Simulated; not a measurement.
# Pd3NiTl4, LDA: a self-consistent calculation at fixed positions

Program: an electronic-structure code (development build), plane waves with its own PAW datasets. The cell is a crystal's, with a point defect. It was generated, and needn't be a real material.

## Input

Lengths are in Å, energies in eV and positions fractional. Keys for the starting density, mixing and convergence are left out.

```yaml
crystal:
  lattice:
    - [7.274018, 0.008735, 0.048239]
    - [0.008735, 7.218134, -0.069075]
    - [3.678816, -0.055498, 6.213604]
  atoms:
    - { symbol: Pd, position: [0.99753, 0.007166, 0.021828] }
    - { symbol: Ni, position: [0.010453, 0.500603, 0.993168] }
    - { symbol: Pd, position: [0.553861, 0.013387, 0.994548] }
    - { symbol: Pd, position: [0.488409, 0.497173, 0.018128] }
    - { symbol: Tl, position: [0.000248, 0.2531, 0.485656] }
    - { symbol: Tl, position: [0.988254, 0.762306, 0.507564] }
    - { symbol: Tl, position: [0.497759, 0.23959, 0.494886] }
    - { symbol: Tl, position: [0.502467, 0.754966, 0.52045] }
kpoints:
  mp_grid: { grid: [3, 3, 3], shift: [0.5, 0.0, 0.0] }
magnetization:
  spin_polarized: false
scf:
  occupations: { method: fermi_dirac }
  lower_state_search: "off"
hamiltonian:
  pseudopotentials: { kind: paw }
  xc: lda
basis:
  ecutwfc: 420
```

## Result

- Free energy: -70879.0682 eV per cell, -8859.8835 eV per atom (its zero depends on the PAW datasets)
- Energy extrapolated to zero smearing: -70878.8453 eV per cell
- Valence electrons: 124
- k-points at the start of the run: 14
- Spin: not polarised

Electrons near each atom are the smooth valence density's integral over a sphere (radii in Å: Pd 1.40, Ni 1.38, Tl 1.40). The spheres may overlap, only waves up to 11 Å⁻¹ are summed, and the values aren't ionic charges.

| Atom | Electrons |
|---|---|
| Pd 1 | 16.84 |
| Ni 2 | 16.81 |
| Pd 3 | 16.84 |
| Pd 4 | 16.83 |
| Tl 5 | 11.10 |
| Tl 6 | 11.10 |
| Tl 7 | 11.10 |
| Tl 8 | 11.10 |

Long-wave Fourier components of the smooth valence density, as its integral over the cell times exp(-iG·r), in electrons:

| h k l | d, Å | Re | Im |
|---|---|---|---|
| 0 1 0 | 7.217 | 1.30 | -2.41 |
| 1 0 1 | 6.308 | 1.06 | 0.86 |
| 1 0 0 | 6.234 | 1.41 | 4.18 |
| 0 0 1 | 6.188 | 21.6 | -2.21 |
| 1 -1 1 | 4.767 | -1.44 | 1.63 |
| 1 1 0 | 4.746 | -0.98 | 8.22 |
| 0 1 -1 | 4.743 | 0.48 | -1.64 |
| 1 1 1 | 4.732 | 1.65 | 3.19 |
| 1 -1 0 | 4.690 | 0.21 | 6.64 |
| 0 1 1 | 4.654 | -5.44 | -2.51 |
| 2 0 1 | 3.637 | 19.1 | -11.0 |
| 1 0 2 | 3.609 | 1.82 | 5.31 |
| 0 2 0 | 3.609 | 21.5 | -2.02 |
| 1 0 -1 | 3.568 | 2.40 | 3.30 |

This state isn't known to be the ground state.
